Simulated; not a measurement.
# Sn2Pd2Tb, r2SCAN +U: a self-consistent calculation at fixed positions

Program: an electronic-structure code (development build), plane waves with its own PAW datasets. The cell is a known structure type with other elements put in, then strained and with its atoms displaced. It was generated, and needn't be a real material.

## Input

Lengths are in Å, energies in eV and positions fractional. Keys for the starting density, mixing and convergence are left out.

```yaml
crystal:
  lattice:
    - [-0.062161, 4.335091, -0.177773]
    - [4.347978, -0.062161, -0.034357]
    - [2.185792, 2.358358, -5.716839]
  atoms:
    - { symbol: Sn, position: [0.384182, 0.380433, 0.237326] }
    - { symbol: Sn, position: [0.619614, 0.627609, 0.753723] }
    - { symbol: Pd, position: [0.752241, 0.248276, 0.504495] }
    - { symbol: Pd, position: [0.252161, 0.741324, 0.494238] }
    - { symbol: Tb, position: [0.006538, 0.005054, 0.996232] }
kpoints:
  mp_grid: { grid: [5, 5, 3], shift: [0.0, 0.0, 0.5] }
magnetization:
  spin_polarized: true
scf:
  occupations: { method: fermi_dirac }
hamiltonian:
  pseudopotentials: { kind: paw }
  xc: r2scan
  hubbard:
    projectors: all-electron-ortho-atomic
    sites: [{ species: Tb, l: f, u_eff: 5.46 }]
basis:
  ecutwfc: 500
```

## Result

- Free energy: -36008.7514 eV per cell, -7201.7503 eV per atom (its zero depends on the PAW datasets)
- Energy extrapolated to zero smearing: -36008.7092 eV per cell
- Valence electrons: 83
- k-points at the start of the run: 38
- Spin: collinear
- Total spin moment of the cell: about 6.3 μB

Electrons near each atom are the smooth valence density's integral over a sphere (radii in Å: Sn 1.40, Pd 1.40, Tb 1.40). The spheres may overlap, only waves up to 11 Å⁻¹ are summed, and the values aren't ionic charges. The spin moments are the program's own, from other spheres that don't overlap.

| Atom | Electrons | Spin moment, μB |
|---|---|---|
| Sn 1 | 12.54 | -0.01 |
| Sn 2 | 12.57 | -0.01 |
| Pd 3 | 17.48 | 0.01 |
| Pd 4 | 17.48 | 0.01 |
| Tb 5 | 16.56 | 6.17 |

Eigenvalues of the Hubbard occupation matrices (spin up; spin down):

- Tb 5 4f: 1.00 1.00 1.00 1.00 1.00 1.00 1.00; 0.00 0.00 0.00 0.00 0.00 0.00 1.00

Long-wave Fourier components of the smooth valence density, as its integral over the cell times exp(-iG·r), in electrons:

| h k l | d, Å | Re | Im |
|---|---|---|---|
| 0 0 1 | 5.596 | -14.5 | 0.29 |
| 1 0 1 | 4.147 | -1.51 | -0.47 |
| 0 1 1 | 4.075 | 0.44 | -0.10 |
| 0 1 0 | 4.028 | -1.22 | -0.10 |
| 1 0 0 | 3.928 | -1.09 | -0.39 |
| 1 -1 0 | 3.111 | 4.48 | 1.24 |
| 1 1 1 | 3.021 | 4.30 | -1.25 |
| 1 0 2 | 2.945 | 23.5 | 0.53 |
| 0 1 2 | 2.855 | 19.0 | 0.40 |
| 0 1 -1 | 2.807 | 20.7 | -1.15 |
| 0 0 2 | 2.798 | 17.5 | -0.18 |
| 1 -1 1 | 2.774 | 32.8 | -0.77 |
| 1 1 2 | 2.738 | 32.8 | 0.33 |
| 1 0 -1 | 2.718 | 20.6 | -1.07 |

This state isn't known to be the ground state. An open f shell has many self-consistent states, and a run often ends in a higher one.
